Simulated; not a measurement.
# SmRb2, BLYP: a self-consistent calculation at fixed positions

Program: an electronic-structure code (development build), plane waves with its own PAW datasets. The cell is a known structure type with other elements put in, then strained and with its atoms displaced. It was generated, and needn't be a real material.

## Input

Lengths are in Å, energies in eV and positions fractional. Keys for the starting density, mixing and convergence are left out.

```yaml
crystal:
  lattice:
    - [-0.000661, 5.074912, 0.026092]
    - [5.06408, -0.000661, -0.013885]
    - [2.548415, 2.505732, -6.198572]
  atoms:
    - { symbol: Sm, position: [0.973948, 0.04744, 0.956492] }
    - { symbol: Rb, position: [0.780515, 0.282119, 0.504565] }
    - { symbol: Rb, position: [0.230098, 0.749827, 0.508844] }
kpoints:
  mp_grid: { grid: [4, 4, 3], shift: [0.0, 0.0, 0.5] }
magnetization:
  spin_polarized: false
scf:
  occupations: { method: fermi_dirac }
  lower_state_search: "off"
hamiltonian:
  pseudopotentials: { kind: paw }
  xc: blyp
basis:
  ecutwfc: 420
```

## Result

- Free energy: -14817.0931 eV per cell, -4939.0310 eV per atom (its zero depends on the PAW datasets)
- Energy extrapolated to zero smearing: -14816.5499 eV per cell
- Valence electrons: 34
- k-points at the start of the run: 26
- Spin: not polarised

Electrons near each atom are the smooth valence density's integral over a sphere (radii in Å: Sm 1.40, Rb 1.40). The spheres may overlap, only waves up to 11 Å⁻¹ are summed, and the values aren't ionic charges.

| Atom | Electrons |
|---|---|
| Sm 1 | 13.67 |
| Rb 2 | 7.50 |
| Rb 3 | 7.50 |

Long-wave Fourier components of the smooth valence density, as its integral over the cell times exp(-iG·r), in electrons:

| h k l | d, Å | Re | Im |
|---|---|---|---|
| 0 0 1 | 6.204 | -1.37 | 4.23 |
| 1 0 0 | 4.714 | 13.7 | 1.86 |
| 0 1 1 | 4.698 | 12.9 | -0.42 |
| 1 0 1 | 4.680 | 8.95 | 5.19 |
| 0 1 0 | 4.680 | 10.1 | -3.38 |
| 1 -1 0 | 3.585 | -0.81 | 3.86 |
| 1 1 1 | 3.584 | 0.58 | 3.09 |
| 1 0 -1 | 3.222 | 7.55 | -1.01 |
| 0 1 2 | 3.212 | 8.17 | 2.39 |
| 0 1 -1 | 3.195 | 8.64 | -4.99 |
| 1 0 2 | 3.190 | 7.99 | 5.79 |
| 1 -1 -1 | 3.119 | 17.5 | 2.62 |
| 1 1 0 | 3.108 | 17.2 | -2.35 |
| 0 0 2 | 3.102 | 16.2 | 3.97 |

A later search on this cell and these settings reached a state 65 meV per atom lower, so the state above isn't the ground state.
